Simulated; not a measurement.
# Th2Te2, PBE: a self-consistent calculation at fixed positions

Program: an electronic-structure code (development build), plane waves with its own PAW datasets. The cell is a known structure type with other elements put in, then strained and with its atoms displaced. It was generated, and needn't be a real material.

## Input

Lengths are in Å, energies in eV and positions fractional. Keys for the starting density, mixing and convergence are left out.

```yaml
crystal:
  lattice:
    - [4.409572, -0.103242, 0.018153]
    - [-2.294196, 3.807382, -0.016077]
    - [0.02966, -0.013209, 7.224745]
  atoms:
    - { symbol: Th, position: [0.019619, 0.050689, 0.987901] }
    - { symbol: Th, position: [0.978956, 0.989315, 0.475291] }
    - { symbol: Te, position: [0.314989, 0.671596, 0.24866] }
    - { symbol: Te, position: [0.686749, 0.359775, 0.745603] }
kpoints:
  mp_grid: { grid: [5, 5, 3], shift: [0.0, 0.5, 0.0] }
magnetization:
  spin_polarized: false
scf:
  occupations: { method: fermi_dirac, width: 0.0861 }
  lower_state_search: "off"
hamiltonian:
  pseudopotentials: { kind: paw }
  xc: pbe
basis:
  ecutwfc: 420
```

## Result

- Free energy: -40430.4482 eV per cell, -10107.6121 eV per atom (its zero depends on the PAW datasets)
- Energy extrapolated to zero smearing: -40430.4005 eV per cell
- Valence electrons: 56
- k-points at the start of the run: 38
- Spin: not polarised

Electrons near each atom are the smooth valence density's integral over a sphere (radii in Å: Th 1.40, Te 1.40). The spheres may overlap, only waves up to 11 Å⁻¹ are summed, and the values aren't ionic charges.

| Atom | Electrons |
|---|---|
| Th 1 | 8.65 |
| Th 2 | 8.67 |
| Te 3 | 14.42 |
| Te 4 | 14.36 |

Long-wave Fourier components of the smooth valence density, as its integral over the cell times exp(-iG·r), in electrons:

| h k l | d, Å | Re | Im |
|---|---|---|---|
| 0 0 1 | 7.224 | -0.19 | -0.77 |
| 1 -1 0 | 3.880 | -0.69 | 0.38 |
| 0 1 0 | 3.753 | -1.43 | -0.16 |
| 1 0 0 | 3.724 | 2.36 | 0.09 |
| 0 0 2 | 3.612 | -11.6 | 1.67 |
| 1 -1 1 | 3.431 | 17.5 | 2.19 |
| 1 -1 -1 | 3.406 | -17.3 | -0.25 |
| 0 1 -1 | 3.335 | -17.1 | 0.60 |
| 0 1 1 | 3.325 | 17.0 | -3.52 |
| 1 0 1 | 3.317 | -18.5 | -1.80 |
| 1 0 -1 | 3.303 | 18.7 | -1.24 |
| 1 -1 2 | 2.656 | 14.1 | 3.12 |
| 1 -1 -2 | 2.632 | 14.7 | 0.00 |
| 0 1 -2 | 2.607 | 14.2 | -3.16 |

This state isn't known to be the ground state.
